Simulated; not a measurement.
# Sr2S2Zn2P2, r2SCAN: a self-consistent calculation at fixed positions

Program: an electronic-structure code (development build), plane waves with its own PAW datasets. The cell is a known structure type with other elements put in, at an estimated volume. It was generated, and needn't be a real material.

## Input

Lengths are in Å, energies in eV and positions fractional. Keys for the starting density, mixing and convergence are left out.

```yaml
crystal:
  lattice:
    - [4.193006, 0.0, 0.0]
    - [0.0, 4.193006, 0.0]
    - [0.0, 0.0, 9.372294]
  atoms:
    - { symbol: Sr, position: [0.25, 0.25, 0.3424] }
    - { symbol: Sr, position: [0.75, 0.75, 0.6576] }
    - { symbol: S, position: [0.25, 0.75, 0.5] }
    - { symbol: S, position: [0.75, 0.25, 0.5] }
    - { symbol: Zn, position: [0.25, 0.75, 0.0] }
    - { symbol: Zn, position: [0.75, 0.25, 0.0] }
    - { symbol: P, position: [0.75, 0.75, 0.1642] }
    - { symbol: P, position: [0.25, 0.25, 0.8358] }
kpoints:
  mp_grid: { grid: [4, 4, 2], shift: [0.0, 0.0, 0.5] }
magnetization:
  spin_polarized: false
scf:
  occupations: { method: fermi_dirac, width: 0.0114 }
  lower_state_search: "off"
hamiltonian:
  pseudopotentials: { kind: paw }
  xc: r2scan
basis:
  ecutwfc: 500
```

## Result

- Free energy: -17095.7515 eV per cell, -2136.9689 eV per atom (its zero depends on the PAW datasets)
- Energy extrapolated to zero smearing: -17095.7501 eV per cell
- Valence electrons: 66
- k-points at the start of the run: 6
- Spin: not polarised

Electrons near each atom are the smooth valence density's integral over a sphere (radii in Å: Sr 1.40, S 1.32, Zn 1.40, P 1.39). The spheres may overlap, only waves up to 11 Å⁻¹ are summed, and the values aren't ionic charges.

| Atom | Electrons |
|---|---|
| Sr 1 | 8.36 |
| Sr 2 | 8.36 |
| S 3 | 5.53 |
| S 4 | 5.53 |
| Zn 5 | 11.16 |
| Zn 6 | 11.16 |
| P 7 | 4.39 |
| P 8 | 4.39 |

Long-wave Fourier components of the smooth valence density, as its integral over the cell times exp(-iG·r), in electrons:

| h k l | d, Å | Re | Im |
|---|---|---|---|
| 0 0 1 | 9.372 | 6.46 | 0.00 |
| 0 0 2 | 4.686 | 20.4 | 0.00 |
| 0 1 1 | 3.827 | -5.25 | 0.00 |
| 0 1 -1 | 3.827 | 5.25 | 0.00 |
| 1 0 1 | 3.827 | -5.25 | 0.00 |
| 1 0 -1 | 3.827 | 5.25 | 0.00 |
| 0 1 2 | 3.125 | 12.4 | 0.00 |
| 0 1 -2 | 3.125 | -12.4 | 0.00 |
| 1 0 2 | 3.125 | 12.4 | 0.00 |
| 1 0 -2 | 3.125 | -12.4 | 0.00 |
| 0 0 3 | 3.124 | 17.4 | 0.00 |
| 1 1 0 | 2.965 | 9.42 | 0.00 |
| 1 -1 0 | 2.965 | -9.42 | 0.00 |
| 1 1 1 | 2.827 | 14.6 | 0.00 |

This state isn't known to be the ground state.
